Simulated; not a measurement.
# Nb2NaF6Mo, PBE: a self-consistent calculation at fixed positions

Program: an electronic-structure code (development build), plane waves with its own PAW datasets. The cell is a known structure type with other elements put in, then strained and with its atoms displaced. It was generated, and needn't be a real material.

## Input

Lengths are in Å, energies in eV and positions fractional. Keys for the starting density, mixing and convergence are left out.

```yaml
crystal:
  lattice:
    - [-0.017924, 3.905993, 3.937199]
    - [3.961079, -0.06447, 3.983745]
    - [3.897994, 3.889454, -0.001385]
  atoms:
    - { symbol: Nb, position: [0.237402, 0.222647, 0.300251] }
    - { symbol: Nb, position: [0.761081, 0.76539, 0.737489] }
    - { symbol: Na, position: [0.494324, 0.487245, 0.505701] }
    - { symbol: F, position: [0.761312, 0.24468, 0.227952] }
    - { symbol: F, position: [0.274809, 0.746612, 0.217885] }
    - { symbol: F, position: [0.224496, 0.758307, 0.769447] }
    - { symbol: F, position: [0.752709, 0.241117, 0.746578] }
    - { symbol: F, position: [0.269341, 0.220475, 0.75885] }
    - { symbol: F, position: [0.755663, 0.753625, 0.230772] }
    - { symbol: Mo, position: [0.024205, 0.988259, 0.988174] }
kpoints:
  mp_grid: { grid: [4, 4, 4], shift: [0.0, 0.0, 0.5] }
magnetization:
  spin_polarized: false
scf:
  occupations: { method: fermi_dirac }
  lower_state_search: "off"
hamiltonian:
  pseudopotentials: { kind: paw }
  xc: pbe
basis:
  ecutwfc: 420
```

## Result

- Free energy: -20387.4197 eV per cell, -2038.7420 eV per atom (its zero depends on the PAW datasets)
- Energy extrapolated to zero smearing: -20387.1834 eV per cell
- Valence electrons: 91
- k-points at the start of the run: 32
- Spin: not polarised

Electrons near each atom are the smooth valence density's integral over a sphere (radii in Å: Nb 1.40, Na 1.40, F 0.96, Mo 1.40). The spheres may overlap, only waves up to 11 Å⁻¹ are summed, and the values aren't ionic charges.

| Atom | Electrons |
|---|---|
| Nb 1 | 11.02 |
| Nb 2 | 11.01 |
| Na 3 | 9.38 |
| F 4 | 6.76 |
| F 5 | 6.79 |
| F 6 | 6.86 |
| F 7 | 6.75 |
| F 8 | 6.80 |
| F 9 | 6.74 |
| Mo 10 | 14.05 |

Long-wave Fourier components of the smooth valence density, as its integral over the cell times exp(-iG·r), in electrons:

| h k l | d, Å | Re | Im |
|---|---|---|---|
| 0 1 0 | 4.620 | 7.44 | 0.34 |
| 1 0 0 | 4.548 | 4.14 | -1.64 |
| 0 0 1 | 4.523 | 2.78 | 1.64 |
| 1 1 1 | 4.520 | 2.99 | -0.65 |
| 1 1 0 | 3.961 | 12.0 | -0.84 |
| 0 1 1 | 3.938 | 11.7 | 6.34 |
| 1 0 1 | 3.929 | 11.8 | 0.98 |
| 1 -1 0 | 2.810 | 15.7 | -3.23 |
| 1 2 1 | 2.808 | 15.8 | 0.55 |
| 0 1 -1 | 2.806 | 15.1 | 2.68 |
| 1 0 -1 | 2.777 | 14.9 | -0.86 |
| 2 1 1 | 2.773 | 15.4 | 0.32 |
| 1 1 2 | 2.753 | 15.2 | -3.19 |
| 1 2 0 | 2.405 | -4.29 | -1.70 |

This state isn't known to be the ground state.
